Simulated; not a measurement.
# PtF6Co, PBE +U: a self-consistent calculation at fixed positions

Program: an electronic-structure code (development build), plane waves with its own PAW datasets. The cell is a known structure type with other elements put in, then strained and with its atoms displaced. It was generated, and needn't be a real material. It carries a charge of -1 e.

## Input

Lengths are in Å, energies in eV and positions fractional. Keys for the starting density, mixing and convergence are left out.

```yaml
crystal:
  lattice:
    - [2.540725, 4.362183, 0.023124]
    - [-2.485188, 4.330119, -0.024849]
    - [0.025864, -2.898355, 4.700252]
  atoms:
    - { symbol: Pt, position: [0.003758, 0.001044, 0.990779] }
    - { symbol: F, position: [0.226163, 0.627878, 0.715977] }
    - { symbol: F, position: [0.887908, 0.209264, 0.73612] }
    - { symbol: F, position: [0.650829, 0.874515, 0.748679] }
    - { symbol: F, position: [0.778784, 0.348069, 0.258903] }
    - { symbol: F, position: [0.149051, 0.757745, 0.263529] }
    - { symbol: F, position: [0.376758, 0.151405, 0.285799] }
    - { symbol: Co, position: [0.470816, 0.486305, 0.476989] }
kpoints:
  mp_grid: { grid: [4, 5, 4], shift: [0.5, 0.5, 0.0] }
magnetization:
  spin_polarized: true
scf:
  occupations: { method: fermi_dirac, width: 0.1227 }
hamiltonian:
  pseudopotentials: { kind: paw }
  xc: pbe
  hubbard:
    projectors: all-electron-ortho-atomic
    sites: [{ species: Co, l: d, u_eff: 3.83 }]
total_charge: -1
basis:
  ecutwfc: 420
```

## Result

- Free energy: -22485.3816 eV per cell, -2810.6727 eV per atom (its zero depends on the PAW datasets)
- Energy extrapolated to zero smearing: -22485.3238 eV per cell
- Valence electrons: 78
- k-points at the start of the run: 40
- Spin: collinear
- Total spin moment of the cell: about 2.0 μB

Electrons near each atom are the smooth valence density's integral over a sphere (radii in Å: Pt 1.40, F 0.96, Co 1.39). The spheres may overlap, only waves up to 11 Å⁻¹ are summed, and the values aren't ionic charges. The spin moments are the program's own, from other spheres that don't overlap.

| Atom | Electrons | Spin moment, μB |
|---|---|---|
| Pt 1 | 17.85 | -0.39 |
| F 2 | 6.81 | 0.01 |
| F 3 | 6.82 | -0.01 |
| F 4 | 6.80 | -0.06 |
| F 5 | 6.80 | -0.01 |
| F 6 | 6.79 | 0.01 |
| F 7 | 6.87 | 0.01 |
| Co 8 | 17.64 | 2.23 |

Eigenvalues of the Hubbard occupation matrices (spin up; spin down):

- Co 8 3d: 0.97 0.98 1.00 1.00 1.00; 0.08 0.11 0.21 0.98 0.99

Long-wave Fourier components of the smooth valence density, as the integral over the cell of the density times exp(-iG·r), in electrons:

| h k l | d, Å | Re | Im |
|---|---|---|---|
| 0 0 1 | 4.699 | -4.58 | -1.27 |
| 1 0 0 | 4.197 | 1.89 | -3.23 |
| 1 1 -1 | 4.154 | 1.02 | -3.04 |
| 0 1 0 | 4.117 | 1.26 | -2.33 |
| 0 1 -1 | 3.715 | 32.5 | -2.64 |
| 1 1 0 | 3.698 | 31.4 | 5.58 |
| 1 0 -1 | 3.690 | 31.9 | -0.08 |
| 1 0 1 | 2.767 | 16.1 | 7.14 |
| 1 1 -2 | 2.738 | 15.7 | -0.23 |
| 0 1 1 | 2.710 | 15.8 | 4.80 |
| 2 1 -1 | 2.524 | 6.85 | 3.69 |
| 1 -1 0 | 2.513 | 7.45 | 3.03 |
| 1 2 -1 | 2.496 | 6.34 | 1.80 |
| 0 1 -2 | 2.380 | -5.74 | -0.13 |

This state isn't known to be the ground state.
